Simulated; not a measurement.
# Sr2Fe2O4, a composed functional: a self-consistent calculation at fixed positions

Program: an electronic-structure code (development build), plane waves with its own PAW datasets. The cell matches entry 4124111 of the Crystallography Open Database, at 0.994 times its volume per atom.

## Input

Lengths are in Å, energies in eV and positions fractional. Keys for the starting density, mixing and convergence are left out.

```yaml
crystal:
  lattice:
    - [3.98236389, 0.0, 0.0]
    - [0.0, 3.98236389, 0.0]
    - [0.0, 0.0, 6.93446012]
  symmetry: { detect: false, time_reversal: true }
  atoms:
    - { symbol: Sr, position: [0.5, 0.5, 0.25] }
    - { symbol: Sr, position: [0.5, 0.5, 0.75] }
    - { symbol: Fe, position: [0.0, 0.0, 0.0], spin: 4.0 }
    - { symbol: Fe, position: [0.0, 0.0, 0.5], spin: -4.0 }
    - { symbol: O, position: [0.5, 0.0, 0.0] }
    - { symbol: O, position: [0.5, 0.0, 0.5] }
    - { symbol: O, position: [0.0, 0.5, 0.0] }
    - { symbol: O, position: [0.0, 0.5, 0.5] }
kpoints:
  mp_grid: { grid: [5, 5, 3], shift: [0.0, 0.0, 0.0] }
magnetization:
  spin_polarized: true
scf:
  occupations: { method: fermi_dirac }
  lower_state_search: standard
hamiltonian:
  pseudopotentials: { kind: paw }
  xc:
    exchange: { pbe: { weight: 1.0, kappa: 0.939, mu: 0.1285 } }
    correlation: { pbe: 1.0 }
basis:
  ecutwfc: 420
```

## Result

- Free energy: -18117.5043 eV per cell, -2264.6880 eV per atom (its zero depends on the PAW datasets)
- Energy extrapolated to zero smearing: -18117.4321 eV per cell
- Valence electrons: 76
- k-points at the start of the run: 38
- Spin: collinear
- Total spin moment of the cell: about -6.5 μB

Electrons near each atom are the smooth valence density's integral over a sphere (radii in Å: Sr 1.40, Fe 1.40, O 0.95). The spheres may overlap, only waves up to 11 Å⁻¹ are summed, and the values aren't ionic charges. The spin moments are the program's own, from other spheres that don't overlap.

| Atom | Electrons | Spin moment, μB |
|---|---|---|
| Sr 1 | 8.13 | 0.01 |
| Sr 2 | 8.13 | 0.01 |
| Fe 3 | 15.81 | -2.79 |
| Fe 4 | 15.81 | -2.79 |
| O 5 | 5.64 | -0.14 |
| O 6 | 5.64 | -0.14 |
| O 7 | 5.64 | -0.14 |
| O 8 | 5.64 | -0.14 |

Long-wave Fourier components of the smooth valence density, as its integral over the cell times exp(-iG·r), in electrons:

| h k l | d, Å | Re | Im |
|---|---|---|---|
| 0 1 0 | 3.982 | 13.4 | 0.00 |
| 1 0 0 | 3.982 | 13.4 | 0.00 |
| 0 0 2 | 3.467 | 32.7 | 0.00 |
| 1 1 0 | 2.816 | 13.3 | 0.00 |
| 1 -1 0 | 2.816 | 13.3 | 0.00 |
| 0 1 2 | 2.615 | 28.4 | 0.00 |
| 0 1 -2 | 2.615 | 28.4 | 0.00 |
| 1 0 2 | 2.615 | 28.4 | 0.00 |
| 1 0 -2 | 2.615 | 28.4 | 0.00 |
| 1 1 2 | 2.186 | -0.94 | 0.00 |
| 1 1 -2 | 2.186 | -0.94 | 0.00 |
| 1 -1 2 | 2.186 | -0.94 | 0.00 |
| 1 -1 -2 | 2.186 | -0.94 | 0.00 |
| 0 2 0 | 1.991 | 33.3 | 0.00 |

This state isn't known to be the ground state.
